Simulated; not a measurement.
# Pt6Tm2, a composed functional: a self-consistent calculation at fixed positions

Program: an electronic-structure code (development build), plane waves with its own PAW datasets. The cell is a known structure type with other elements put in, at an estimated volume. It was generated, and needn't be a real material.

## Input

Lengths are in Å, energies in eV and positions fractional. Keys for the starting density, mixing and convergence are left out.

```yaml
crystal:
  lattice:
    - [5.721774, 0.0, 0.0]
    - [0.0, 4.808947, 0.0]
    - [0.0, 0.0, 4.678001]
  atoms:
    - { symbol: Pt, position: [0.0, 0.5, 0.345] }
    - { symbol: Pt, position: [0.5, 0.0, 0.655] }
    - { symbol: Pt, position: [0.25, 0.0, 0.155] }
    - { symbol: Pt, position: [0.75, 0.0, 0.155] }
    - { symbol: Pt, position: [0.75, 0.5, 0.845] }
    - { symbol: Pt, position: [0.25, 0.5, 0.845] }
    - { symbol: Tm, position: [0.0, 0.0, 0.655] }
    - { symbol: Tm, position: [0.5, 0.5, 0.345] }
kpoints:
  mp_grid: { grid: [3, 4, 4], shift: [0.5, 0.5, 0.5] }
magnetization:
  spin_polarized: false
scf:
  occupations: { method: fermi_dirac, width: 0.0115 }
hamiltonian:
  pseudopotentials: { kind: paw }
  xc: { exchange: r2scan, correlation: pbe }
basis:
  ecutwfc: 500
```

## Result

- Free energy: -101053.4911 eV per cell, -12631.6864 eV per atom (its zero depends on the PAW datasets)
- Energy extrapolated to zero smearing: -101053.4826 eV per cell
- Valence electrons: 154
- k-points at the start of the run: 24 (the crystal's symmetry wasn't imposed)
- Spin: not polarised

Electrons near each atom are the smooth valence density's integral over a sphere (radii in Å: Pt 1.40, Tm 1.40). The spheres may overlap, only waves up to 11 Å⁻¹ are summed, and the values aren't ionic charges.

| Atom | Electrons |
|---|---|
| Pt 1 | 17.14 |
| Pt 2 | 17.14 |
| Pt 3 | 17.17 |
| Pt 4 | 17.17 |
| Pt 5 | 17.17 |
| Pt 6 | 17.17 |
| Tm 7 | 21.24 |
| Tm 8 | 21.24 |

Long-wave Fourier components of the smooth valence density, as its integral over the cell times exp(-iG·r), in electrons:

| h k l | d, Å | Re | Im |
|---|---|---|---|
| 0 0 1 | 4.678 | -5.31 | 0.00 |
| 1 1 0 | 3.681 | 9.49 | 0.00 |
| 1 -1 0 | 3.681 | 9.49 | 0.00 |
| 1 0 1 | 3.622 | 0.00 | 7.84 |
| 1 0 -1 | 3.622 | 0.00 | -7.84 |
| 0 1 1 | 3.353 | 0.00 | 7.84 |
| 0 1 -1 | 3.353 | 0.00 | -7.84 |
| 1 1 1 | 2.893 | -5.45 | 0.00 |
| 1 1 -1 | 2.893 | -5.45 | 0.00 |
| 1 -1 1 | 2.893 | -5.45 | 0.00 |
| 1 -1 -1 | 2.893 | -5.45 | 0.00 |
| 2 0 0 | 2.861 | 9.78 | 0.00 |
| 2 0 1 | 2.441 | -44.6 | 0.00 |
| 2 0 -1 | 2.441 | -44.6 | 0.00 |

This state isn't known to be the ground state.
